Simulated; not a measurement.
# Ge8Fe12Li2, r2SCAN: a self-consistent calculation at fixed positions

Program: an electronic-structure code (development build), plane waves with its own PAW datasets. The cell is disordered. It was generated, and needn't be a real material.

## Input

Lengths are in Å, energies in eV and positions fractional. Keys for the starting density, mixing and convergence are left out.

```yaml
crystal:
  lattice:
    - [5.828226, -0.161189, -0.739724]
    - [-1.138888, 7.367816, -0.830667]
    - [-0.238902, 0.636463, 7.034672]
  atoms:
    - { symbol: Ge, position: [0.293398, 0.702808, 0.317808] }
    - { symbol: Ge, position: [0.253156, 0.848039, 0.607384] }
    - { symbol: Ge, position: [0.356599, 0.954369, 0.925207] }
    - { symbol: Ge, position: [0.057946, 0.370487, 0.718048] }
    - { symbol: Ge, position: [0.63913, 0.966112, 0.738707] }
    - { symbol: Ge, position: [0.115903, 0.702256, 0.003898] }
    - { symbol: Ge, position: [0.33255, 0.314143, 0.964778] }
    - { symbol: Ge, position: [0.829606, 0.314549, 0.030932] }
    - { symbol: Fe, position: [0.989021, 0.060186, 0.613948] }
    - { symbol: Fe, position: [0.567408, 0.478686, 0.241081] }
    - { symbol: Fe, position: [0.033743, 0.915033, 0.3106] }
    - { symbol: Fe, position: [0.353589, 0.127869, 0.229795] }
    - { symbol: Li, position: [0.695577, 0.032521, 0.154652] }
    - { symbol: Li, position: [0.1898, 0.38436, 0.334271] }
    - { symbol: Fe, position: [0.685448, 0.811753, 0.454367] }
    - { symbol: Fe, position: [0.735237, 0.730363, 0.070621] }
    - { symbol: Fe, position: [0.953317, 0.592133, 0.500569] }
    - { symbol: Fe, position: [0.997922, 0.037257, 0.962377] }
    - { symbol: Fe, position: [0.394554, 0.183025, 0.579002] }
    - { symbol: Fe, position: [0.403457, 0.569517, 0.615854] }
    - { symbol: Fe, position: [0.780749, 0.541469, 0.799712] }
    - { symbol: Fe, position: [0.803087, 0.270431, 0.402502] }
kpoints:
  mp_grid: { grid: [3, 3, 3], shift: [0.5, 0.5, 0.5] }
magnetization:
  spin_polarized: false
scf:
  occupations: { method: gaussian, width: 0.0123 }
  lower_state_search: "off"
hamiltonian:
  pseudopotentials: { kind: paw }
  xc: r2scan
basis:
  ecutwfc: 500
```

## Result

- Free energy: -88639.8616 eV per cell, -4029.0846 eV per atom (its zero depends on the PAW datasets)
- Energy extrapolated to zero smearing: -88639.8600 eV per cell
- Valence electrons: 310
- k-points at the start of the run: 14
- Spin: not polarised

Electrons near each atom are the smooth valence density's integral over a sphere (radii in Å: Ge 1.40, Fe 1.40, Li 1.40). The spheres may overlap, only waves up to 11 Å⁻¹ are summed, and the values aren't ionic charges.

| Atom | Electrons |
|---|---|
| Ge 1 | 13.54 |
| Ge 2 | 13.71 |
| Ge 3 | 13.56 |
| Ge 4 | 13.47 |
| Ge 5 | 13.48 |
| Ge 6 | 13.30 |
| Ge 7 | 13.22 |
| Ge 8 | 12.99 |
| Fe 9 | 16.10 |
| Fe 10 | 15.73 |
| Fe 11 | 16.01 |
| Fe 12 | 15.82 |
| Li 13 | 3.55 |
| Li 14 | 3.34 |
| Fe 15 | 15.82 |
| Fe 16 | 15.64 |
| Fe 17 | 15.88 |
| Fe 18 | 16.02 |
| Fe 19 | 15.57 |
| Fe 20 | 15.78 |
| Fe 21 | 15.86 |
| Fe 22 | 15.64 |

Long-wave Fourier components of the smooth valence density, as the integral over the cell of the density times exp(-iG·r), in electrons:

| h k l | d, Å | Re | Im |
|---|---|---|---|
| 0 1 0 | 7.393 | 10.9 | 10.6 |
| 0 0 1 | 6.968 | -16.5 | 4.84 |
| 1 0 0 | 5.717 | 13.6 | -1.82 |
| 0 1 -1 | 5.186 | -3.88 | -11.2 |
| 0 1 1 | 4.963 | 9.68 | -6.65 |
| 1 -1 0 | 4.944 | 12.5 | -22.6 |
| 1 0 -1 | 4.831 | -1.70 | -6.92 |
| 1 -1 -1 | 4.269 | 30.9 | -3.72 |
| 1 1 0 | 4.194 | 5.80 | -18.1 |
| 1 0 1 | 4.098 | 8.01 | 12.6 |
| 1 1 -1 | 3.852 | -16.9 | 19.2 |
| 1 -1 1 | 3.831 | -12.4 | -25.4 |
| 0 2 0 | 3.697 | 4.98 | -5.03 |
| 0 0 2 | 3.484 | 21.8 | -8.95 |

This state isn't known to be the ground state. Spin polarisation was switched off, and a magnetic state may lie much lower.
